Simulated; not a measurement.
# SnCl6Tl2, r2SCAN: a self-consistent calculation at fixed positions

Program: an electronic-structure code (development build), plane waves with its own PAW datasets. The cell is a crystal's, with a point defect. It was generated, and needn't be a real material.

## Input

Lengths are in Å, energies in eV and positions fractional. Keys for the starting density, mixing and convergence are left out.

```yaml
crystal:
  lattice:
    - [0.002701, 4.972432, 4.983665]
    - [5.009062, -0.013055, 4.999421]
    - [4.984117, 4.963242, 0.01189]
  atoms:
    - { symbol: Sn, position: [0.003745, 0.021372, 0.993752] }
    - { symbol: Cl, position: [0.256316, 0.240121, 0.245017] }
    - { symbol: Tl, position: [0.778736, 0.7422, 0.769133] }
    - { symbol: Cl, position: [0.776457, 0.221723, 0.272491] }
    - { symbol: Cl, position: [0.22712, 0.772443, 0.255572] }
    - { symbol: Tl, position: [0.233205, 0.749374, 0.784994] }
    - { symbol: Cl, position: [0.774028, 0.250548, 0.725028] }
    - { symbol: Cl, position: [0.224404, 0.26121, 0.748337] }
    - { symbol: Cl, position: [0.782185, 0.743511, 0.227481] }
kpoints:
  mp_grid: { grid: [3, 3, 3], shift: [0.0, 0.0, 0.0] }
magnetization:
  spin_polarized: false
scf:
  occupations: { method: tetrahedron }
  lower_state_search: "off"
hamiltonian:
  pseudopotentials: { kind: paw }
  xc: r2scan
basis:
  ecutwfc: 500
```

## Result

- Free energy: -35462.5194 eV per cell, -3940.2799 eV per atom (its zero depends on the PAW datasets)
- Valence electrons: 82
- k-points at the start of the run: 14
- Spin: not polarised

Electrons near each atom are the smooth valence density's integral over a sphere (radii in Å: Sn 1.40, Cl 1.28, Tl 1.40). The spheres may overlap, only waves up to 11 Å⁻¹ are summed, and the values aren't ionic charges.

| Atom | Electrons |
|---|---|
| Sn 1 | 12.48 |
| Cl 2 | 6.10 |
| Tl 3 | 11.08 |
| Cl 4 | 6.22 |
| Cl 5 | 6.21 |
| Tl 6 | 11.25 |
| Cl 7 | 6.18 |
| Cl 8 | 6.25 |
| Cl 9 | 6.18 |

Long-wave Fourier components of the smooth valence density, as its integral over the cell times exp(-iG·r), in electrons:

| h k l | d, Å | Re | Im |
|---|---|---|---|
| 0 1 0 | 5.777 | 12.5 | 7.49 |
| 1 1 1 | 5.757 | 9.46 | -0.87 |
| 1 0 0 | 5.753 | 19.1 | -0.62 |
| 0 0 1 | 5.739 | 14.1 | 9.06 |
| 0 1 1 | 4.995 | 1.96 | 1.70 |
| 1 1 0 | 4.986 | 10.5 | 0.23 |
| 1 0 1 | 4.974 | 10.6 | 0.39 |
| 1 2 1 | 3.538 | 8.58 | -3.62 |
| 1 -1 0 | 3.533 | 9.10 | -1.37 |
| 0 1 -1 | 3.523 | 16.0 | 4.87 |
| 2 1 1 | 3.520 | 15.9 | -5.87 |
| 1 0 -1 | 3.519 | 9.49 | -3.63 |
| 1 1 2 | 3.517 | 8.92 | 1.13 |
| 0 2 1 | 3.019 | 5.27 | -8.74 |

This state isn't known to be the ground state.
